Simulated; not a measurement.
# Se4Sr4O2, r2SCAN: a self-consistent calculation at fixed positions

Program: an electronic-structure code (development build), plane waves with its own PAW datasets. The cell is a known structure type with other elements put in, at an estimated volume. It was generated, and needn't be a real material.

## Input

Lengths are in Å, energies in eV and positions fractional. Keys for the starting density, mixing and convergence are left out.

```yaml
crystal:
  lattice:
    - [0.0, 0.0, 5.91967]
    - [6.776791, 0.0, 0.0]
    - [3.388396, 5.922138, -2.959835]
  atoms:
    - { symbol: Se, position: [0.84922, 0.29914, 0.69844] }
    - { symbol: Se, position: [0.15078, 0.70086, 0.30156] }
    - { symbol: Se, position: [0.65078, 0.99758, 0.30156] }
    - { symbol: Se, position: [0.34922, 0.00242, 0.69844] }
    - { symbol: Sr, position: [0.59013, 0.58214, 0.18026] }
    - { symbol: Sr, position: [0.40987, 0.41786, 0.81974] }
    - { symbol: Sr, position: [0.90987, 0.7624, 0.81974] }
    - { symbol: Sr, position: [0.09013, 0.2376, 0.18026] }
    - { symbol: O, position: [0.25, 0.5, 0.0] }
    - { symbol: O, position: [0.75, 0.5, 0.0] }
kpoints:
  mp_grid: { grid: [4, 3, 3], shift: [0.5, 0.0, 0.0] }
magnetization:
  spin_polarized: false
scf:
  occupations: { method: fermi_dirac }
  lower_state_search: "off"
hamiltonian:
  pseudopotentials: { kind: paw }
  xc: r2scan
total_charge: -1
basis:
  ecutwfc: 500
```

## Result

- Free energy: -37273.9256 eV per cell, -3727.3926 eV per atom (its zero depends on the PAW datasets)
- Energy extrapolated to zero smearing: -37273.7649 eV per cell
- Valence electrons: 117
- k-points at the start of the run: 12
- Spin: not polarised

Electrons near each atom are the smooth valence density's integral over a sphere (radii in Å: Se 1.40, Sr 1.40, O 0.95). The spheres may overlap, only waves up to 11 Å⁻¹ are summed, and the values aren't ionic charges.

| Atom | Electrons |
|---|---|
| Se 1 | 14.97 |
| Se 2 | 14.97 |
| Se 3 | 14.97 |
| Se 4 | 14.97 |
| Sr 5 | 8.36 |
| Sr 6 | 8.36 |
| Sr 7 | 8.36 |
| Sr 8 | 8.36 |
| O 9 | 5.87 |
| O 10 | 5.87 |

Long-wave Fourier components of the smooth valence density, as its integral over the cell times exp(-iG·r), in electrons:

| h k l | d, Å | Re | Im |
|---|---|---|---|
| 0 0 1 | 5.922 | 6.44 | 0.00 |
| 0 1 0 | 5.882 | -3.80 | 0.00 |
| 0 1 1 | 5.882 | -3.80 | 0.00 |
| 1 1 1 | 3.562 | 18.9 | 0.00 |
| 1 1 -1 | 3.562 | -18.9 | 0.00 |
| 1 -1 0 | 3.562 | -18.9 | 0.00 |
| 1 -1 -2 | 3.562 | 18.9 | 0.00 |
| 0 1 2 | 3.411 | -35.7 | 0.00 |
| 0 1 -1 | 3.411 | -35.7 | 0.00 |
| 0 2 1 | 3.388 | -15.7 | 0.00 |
| 0 0 2 | 2.961 | -36.8 | 0.00 |
| 2 0 -1 | 2.960 | 52.8 | 0.00 |
| 0 2 0 | 2.941 | 8.89 | 0.00 |
| 0 2 2 | 2.941 | 8.89 | 0.00 |

This state isn't known to be the ground state.
